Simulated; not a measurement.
# Cs2OsBr6, a composed functional: a self-consistent calculation at fixed positions

Program: an electronic-structure code (development build), plane waves with its own PAW datasets. The cell is a known structure type with other elements put in, at an estimated volume. It was generated, and needn't be a real material.

## Input

Lengths are in Å, energies in eV and positions fractional. Keys for the starting density, mixing and convergence are left out.

```yaml
crystal:
  lattice:
    - [0.0, 5.18518446, 5.18518446]
    - [5.18518446, 0.0, 5.18518446]
    - [5.18518446, 5.18518446, 0.0]
  atoms:
    - { symbol: Cs, position: [0.25, 0.25, 0.25] }
    - { symbol: Cs, position: [0.75, 0.75, 0.75] }
    - { symbol: Os, position: [0.0, 0.0, 0.0] }
    - { symbol: Br, position: [0.757, 0.243, 0.243] }
    - { symbol: Br, position: [0.243, 0.757, 0.243] }
    - { symbol: Br, position: [0.243, 0.757, 0.757] }
    - { symbol: Br, position: [0.757, 0.243, 0.757] }
    - { symbol: Br, position: [0.243, 0.243, 0.757] }
    - { symbol: Br, position: [0.757, 0.757, 0.243] }
kpoints:
  mp_grid: { grid: [3, 3, 3], shift: [0.0, 0.0, 0.0] }
magnetization:
  spin_polarized: false
scf:
  occupations: { method: fermi_dirac }
  lower_state_search: "off"
hamiltonian:
  pseudopotentials: { kind: paw }
  xc: { exchange: r2scan, correlation: pbe }
basis:
  ecutwfc: 500
```

## Result

- Free energy: -39531.1148 eV per cell, -4392.3461 eV per atom (its zero depends on the PAW datasets)
- Energy extrapolated to zero smearing: -39530.9694 eV per cell
- Valence electrons: 76
- k-points at the start of the run: 4
- Spin: not polarised

Electrons near each atom are the smooth valence density's integral over a sphere (radii in Å: Cs 1.40, Os 1.40, Br 1.40). The spheres may overlap, only waves up to 11 Å⁻¹ are summed, and the values aren't ionic charges.

| Atom | Electrons |
|---|---|
| Cs 1 | 6.70 |
| Cs 2 | 6.70 |
| Os 3 | 14.61 |
| Br 4 | 6.14 |
| Br 5 | 6.14 |
| Br 6 | 6.14 |
| Br 7 | 6.14 |
| Br 8 | 6.14 |
| Br 9 | 6.14 |

Long-wave Fourier components of the smooth valence density, as its integral over the cell times exp(-iG·r), in electrons:

| h k l | d, Å | Re | Im |
|---|---|---|---|
| 0 0 1 | 5.987 | 15.1 | 0.00 |
| 0 1 0 | 5.987 | 15.1 | 0.00 |
| 1 0 0 | 5.987 | 15.1 | 0.00 |
| 1 1 1 | 5.987 | 15.1 | 0.00 |
| 0 1 1 | 5.185 | 11.4 | 0.00 |
| 1 0 1 | 5.185 | 11.4 | 0.00 |
| 1 1 0 | 5.185 | 11.4 | 0.00 |
| 0 1 -1 | 3.667 | 11.1 | 0.00 |
| 1 0 -1 | 3.667 | 11.1 | 0.00 |
| 1 1 2 | 3.667 | 11.1 | 0.00 |
| 1 2 1 | 3.667 | 11.1 | 0.00 |
| 1 -1 0 | 3.667 | 11.1 | 0.00 |
| 2 1 1 | 3.667 | 11.1 | 0.00 |
| 0 1 2 | 3.127 | 9.09 | 0.00 |

This state isn't known to be the ground state.
